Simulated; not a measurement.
# Sn2Gd2Ag2, HSE06: a self-consistent calculation at fixed positions

Program: an electronic-structure code (development build), plane waves with its own PAW datasets. The cell is a known structure type with other elements put in, at an estimated volume. It was generated, and needn't be a real material.

## Input

Lengths are in Å, energies in eV and positions fractional. Keys for the starting density, mixing and convergence are left out.

```yaml
crystal:
  lattice:
    - [4.80839663, 0.0, 0.0]
    - [-2.40419832, 4.16419576, 0.0]
    - [0.0, 0.0, 7.50255163]
  atoms:
    - { symbol: Sn, position: [0.3333, 0.6667, 0.279] }
    - { symbol: Sn, position: [0.6666, 0.3333, 0.779] }
    - { symbol: Gd, position: [0.0, 0.0, 0.0], spin: 7.0 }
    - { symbol: Gd, position: [0.0, 0.0, 0.5], spin: 7.0 }
    - { symbol: Ag, position: [0.3333, 0.6667, 0.685] }
    - { symbol: Ag, position: [0.6666, 0.3333, 0.185] }
kpoints:
  mp_grid: { grid: [3, 3, 1], shift: [0, 0, 0] }
magnetization:
  spin_polarized: true
scf:
  occupations: { method: fermi_dirac, width: 0.068 }
hamiltonian:
  pseudopotentials: { kind: paw }
  xc: hse06
basis:
  ecutwfc: 420
```

## Result

The hybrid ran on the mesh above. Its free energy and density were then corrected to a 4×4×3 mesh, by adding the change that a PBE run showed between the two meshes.

- Free energy: -45918.2684 eV per cell, -7653.0447 eV per atom (its zero depends on the PAW datasets)
- Valence electrons: 102
- k-points at the start of the run: 4
- Spin: collinear
- Total spin moment of the cell: about 14.2 μB

Electrons near each atom are the smooth valence density's integral over a sphere (radii in Å: Sn 1.40, Gd 1.40, Ag 1.40). The spheres may overlap, only waves up to 11 Å⁻¹ are summed, and the values aren't ionic charges. The spin moments are the program's own, from other spheres that don't overlap.

| Atom | Electrons | Spin moment, μB |
|---|---|---|
| Sn 1 | 12.34 | -0.04 |
| Sn 2 | 12.34 | -0.04 |
| Gd 3 | 15.59 | 7.18 |
| Gd 4 | 15.59 | 7.18 |
| Ag 5 | 18.16 | 0.00 |
| Ag 6 | 18.16 | 0.00 |

Long-wave Fourier components of the smooth valence density, as its integral over the cell times exp(-iG·r), in electrons:

| h k l | d, Å | Re | Im |
|---|---|---|---|
| 0 1 0 | 4.164 | 0.42 | 0.00 |
| 1 -1 0 | 4.164 | 0.41 | -0.01 |
| 1 0 0 | 4.164 | 0.41 | -0.01 |
| 0 0 2 | 3.751 | -13.6 | -14.3 |
| 0 1 1 | 3.641 | -6.52 | -12.8 |
| 0 1 -1 | 3.641 | 6.52 | -12.8 |
| 1 -1 1 | 3.641 | -6.51 | -12.8 |
| 1 -1 -1 | 3.641 | 6.52 | -12.8 |
| 1 0 1 | 3.641 | 6.51 | 12.8 |
| 1 0 -1 | 3.641 | -6.52 | 12.8 |
| 0 1 2 | 2.787 | 34.6 | 5.95 |
| 0 1 -2 | 2.787 | 34.6 | -5.95 |
| 1 -1 2 | 2.787 | 34.6 | 5.96 |
| 1 -1 -2 | 2.787 | 34.6 | -5.95 |

This state isn't known to be the ground state.
